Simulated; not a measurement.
# Sr2H2Br2, r2SCAN: a self-consistent calculation at fixed positions

Program: an electronic-structure code (development build), plane waves with its own PAW datasets. The cell is strained, with displaced atoms. It was generated, and needn't be a real material.

## Input

Lengths are in Å, energies in eV and positions fractional. Keys for the starting density, mixing and convergence are left out.

```yaml
crystal:
  lattice:
    - [4.366398, 0.193626, -0.160849]
    - [0.193626, 4.459949, -0.03369]
    - [-0.275645, -0.057734, 7.286363]
  atoms:
    - { symbol: Sr, position: [0.987097, 0.502859, 0.15564] }
    - { symbol: Sr, position: [0.504566, 0.006188, 0.847663] }
    - { symbol: H, position: [0.036392, 0.960161, 0.994401] }
    - { symbol: H, position: [0.511107, 0.515802, 0.980753] }
    - { symbol: Br, position: [0.941936, 0.536, 0.688513] }
    - { symbol: Br, position: [0.493917, 0.016786, 0.325387] }
kpoints:
  mp_grid: { grid: [4, 4, 3], shift: [0.5, 0.5, 0.5] }
magnetization:
  spin_polarized: false
scf:
  occupations: { method: fermi_dirac }
  lower_state_search: "off"
hamiltonian:
  pseudopotentials: { kind: paw }
  xc: r2scan
basis:
  ecutwfc: 500
```

## Result

- Free energy: -12736.8365 eV per cell, -2122.8061 eV per atom (its zero depends on the PAW datasets)
- Energy extrapolated to zero smearing: -12736.8365 eV per cell
- Valence electrons: 36
- k-points at the start of the run: 24
- Spin: not polarised

Electrons near each atom are the smooth valence density's integral over a sphere (radii in Å: Sr 1.40, H 0.66, Br 1.40). The spheres may overlap, only waves up to 11 Å⁻¹ are summed, and the values aren't ionic charges.

| Atom | Electrons |
|---|---|
| Sr 1 | 7.97 |
| Sr 2 | 8.00 |
| H 3 | 0.68 |
| H 4 | 0.68 |
| Br 5 | 6.13 |
| Br 6 | 6.12 |

Long-wave Fourier components of the smooth valence density, as the integral over the cell of the density times exp(-iG·r), in electrons:

| h k l | d, Å | Re | Im |
|---|---|---|---|
| 0 0 1 | 7.271 | 6.47 | 0.31 |
| 0 1 0 | 4.447 | 0.07 | 0.78 |
| 1 0 0 | 4.345 | -0.35 | 2.08 |
| 1 0 -1 | 3.857 | 1.60 | 2.11 |
| 0 1 -1 | 3.812 | 0.75 | -1.98 |
| 0 1 1 | 3.776 | -1.27 | 2.22 |
| 0 0 2 | 3.635 | -7.16 | 0.81 |
| 1 0 1 | 3.614 | -0.94 | -2.67 |
| 1 1 0 | 3.252 | -14.9 | -0.34 |
| 1 1 -1 | 3.041 | -1.26 | -0.13 |
| 1 -1 0 | 2.981 | -12.7 | -2.85 |
| 1 1 1 | 2.901 | -1.16 | 0.03 |
| 1 0 -2 | 2.895 | -1.36 | 11.5 |
| 0 1 -2 | 2.829 | -0.37 | -11.8 |

This state isn't known to be the ground state.
